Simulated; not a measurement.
# I2Li2O4H8, PBE: a self-consistent calculation at fixed positions

Program: an electronic-structure code (development build), plane waves with its own PAW datasets. The cell is strained, with displaced atoms. It was generated, and needn't be a real material.

## Input

Lengths are in Å, energies in eV and positions fractional. Keys for the starting density, mixing and convergence are left out.

```yaml
crystal:
  lattice:
    - [5.546897, -0.012777, -0.010245]
    - [2.701922, 6.426891, -0.039108]
    - [1.124343, 3.119181, 6.176029]
  atoms:
    - { symbol: I, position: [0.269023, 0.149204, 0.202958] }
    - { symbol: I, position: [0.760605, 0.872392, 0.788646] }
    - { symbol: Li, position: [0.295424, 0.406482, 0.49175] }
    - { symbol: Li, position: [0.705081, 0.591183, 0.529503] }
    - { symbol: O, position: [0.98771, 0.714354, 0.299611] }
    - { symbol: O, position: [0.024216, 0.272706, 0.699903] }
    - { symbol: O, position: [0.623661, 0.485217, 0.296267] }
    - { symbol: O, position: [0.394276, 0.523241, 0.709029] }
    - { symbol: H, position: [0.981457, 0.726208, 0.167829] }
    - { symbol: H, position: [0.027513, 0.285906, 0.829371] }
    - { symbol: H, position: [0.110093, 0.789752, 0.302792] }
    - { symbol: H, position: [0.940934, 0.184977, 0.717441] }
    - { symbol: H, position: [0.565363, 0.633933, 0.178948] }
    - { symbol: H, position: [0.416375, 0.381734, 0.819644] }
    - { symbol: H, position: [0.737026, 0.353542, 0.264535] }
    - { symbol: H, position: [0.287123, 0.642418, 0.72365] }
kpoints:
  mp_grid: { grid: [4, 3, 3], shift: [0.0, 0.0, 0.0] }
magnetization:
  spin_polarized: false
scf:
  occupations: { method: fermi_dirac }
  lower_state_search: "off"
hamiltonian:
  pseudopotentials: { kind: paw }
  xc: pbe
basis:
  ecutwfc: 420
```

## Result

- Free energy: -17837.5852 eV per cell, -1114.8491 eV per atom (its zero depends on the PAW datasets)
- Energy extrapolated to zero smearing: -17837.5852 eV per cell
- Valence electrons: 72
- k-points at the start of the run: 19
- Spin: not polarised

Electrons near each atom are the smooth valence density's integral over a sphere (radii in Å: I 1.40, Li 1.40, O 0.95, H 0.66). The spheres may overlap, only waves up to 11 Å⁻¹ are summed, and the values aren't ionic charges.

| Atom | Electrons |
|---|---|
| I 1 | 15.12 |
| I 2 | 15.13 |
| Li 3 | 2.80 |
| Li 4 | 2.82 |
| O 5 | 6.04 |
| O 6 | 6.13 |
| O 7 | 6.01 |
| O 8 | 6.19 |
| H 9 | 1.26 |
| H 10 | 1.07 |
| H 11 | 0.93 |
| H 12 | 1.40 |
| H 13 | 1.11 |
| H 14 | 1.23 |
| H 15 | 0.96 |
| H 16 | 1.38 |

Long-wave Fourier components of the smooth valence density, as its integral over the cell times exp(-iG·r), in electrons:

| h k l | d, Å | Re | Im |
|---|---|---|---|
| 0 0 1 | 6.195 | -2.75 | 0.60 |
| 0 1 0 | 5.757 | -0.23 | -1.01 |
| 0 1 1 | 5.661 | 2.00 | 0.81 |
| 1 0 0 | 5.116 | 1.84 | -0.14 |
| 1 1 0 | 4.760 | -14.5 | 2.53 |
| 1 1 1 | 4.618 | -17.5 | 3.59 |
| 1 0 -1 | 3.999 | 15.1 | -2.35 |
| 1 0 1 | 3.893 | -15.4 | 1.09 |
| 0 1 -1 | 3.508 | 17.2 | -2.13 |
| 0 1 2 | 3.443 | -17.3 | -0.03 |
| 1 2 1 | 3.368 | 1.08 | -0.50 |
| 1 -1 -1 | 3.298 | 32.5 | -2.24 |
| 1 -1 0 | 3.286 | 25.1 | -0.33 |
| 1 1 -1 | 3.271 | 3.76 | -1.75 |

This state isn't known to be the ground state.
